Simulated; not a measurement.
# NiO2Cu2, PBEsol: a self-consistent calculation at fixed positions

Program: an electronic-structure code (development build), plane waves with its own PAW datasets. The cell is a known structure type with other elements put in, at an estimated volume. It was generated, and needn't be a real material.

## Input

Lengths are in Å, energies in eV and positions fractional. Keys for the starting density, mixing and convergence are left out.

```yaml
crystal:
  lattice:
    - [0.0, 2.729835, 0.0]
    - [2.364128, -1.364918, 0.0]
    - [-0.788036, 1.364918, -7.520697]
  atoms:
    - { symbol: Ni, position: [0.0, 0.0, 0.0] }
    - { symbol: O, position: [0.3894, 0.6521, 0.8733] }
    - { symbol: O, position: [0.6106, 0.3479, 0.1267] }
    - { symbol: Cu, position: [0.7911, 0.22333, 0.64113] }
    - { symbol: Cu, position: [0.2089, 0.77667, 0.35887] }
kpoints:
  mp_grid: { grid: [8, 8, 3], shift: [0.0, 0.0, 0.0] }
magnetization:
  spin_polarized: false
scf:
  occupations: { method: fermi_dirac, width: 0.0475 }
  lower_state_search: "off"
hamiltonian:
  pseudopotentials: { kind: paw }
  xc: pbesol
basis:
  ecutwfc: 420
```

## Result

- Free energy: -20100.5758 eV per cell, -4020.1152 eV per atom (its zero depends on the PAW datasets)
- Energy extrapolated to zero smearing: -20100.5630 eV per cell
- Valence electrons: 68
- k-points at the start of the run: 98
- Spin: not polarised

Electrons near each atom are the smooth valence density's integral over a sphere (radii in Å: Ni 1.38, O 0.95, Cu 1.40). The spheres may overlap, only waves up to 11 Å⁻¹ are summed, and the values aren't ionic charges.

| Atom | Electrons |
|---|---|
| Ni 1 | 19.81 |
| O 2 | 5.73 |
| O 3 | 5.73 |
| Cu 4 | 18.48 |
| Cu 5 | 18.48 |

Long-wave Fourier components of the smooth valence density, as its integral over the cell times exp(-iG·r), in electrons:

| h k l | d, Å | Re | Im |
|---|---|---|---|
| 0 0 1 | 7.521 | 2.12 | 0.00 |
| 0 0 2 | 3.760 | 8.30 | 0.00 |
| 0 0 3 | 2.507 | 30.1 | 0.00 |
| 0 1 0 | 2.351 | 11.9 | 0.00 |
| 1 0 0 | 2.351 | 12.8 | 0.00 |
| 1 -1 1 | 2.351 | 12.8 | 0.00 |
| 0 1 -1 | 2.314 | -9.02 | 0.00 |
| 1 0 1 | 2.314 | -11.9 | 0.00 |
| 1 -1 0 | 2.314 | -11.9 | 0.00 |
| 0 1 1 | 2.180 | 20.6 | 0.00 |
| 1 0 -1 | 2.180 | 18.8 | 0.00 |
| 1 -1 2 | 2.180 | 18.8 | 0.00 |
| 0 1 -2 | 2.094 | 38.1 | 0.00 |
| 1 -1 -1 | 2.094 | 36.2 | 0.00 |

This state isn't known to be the ground state.
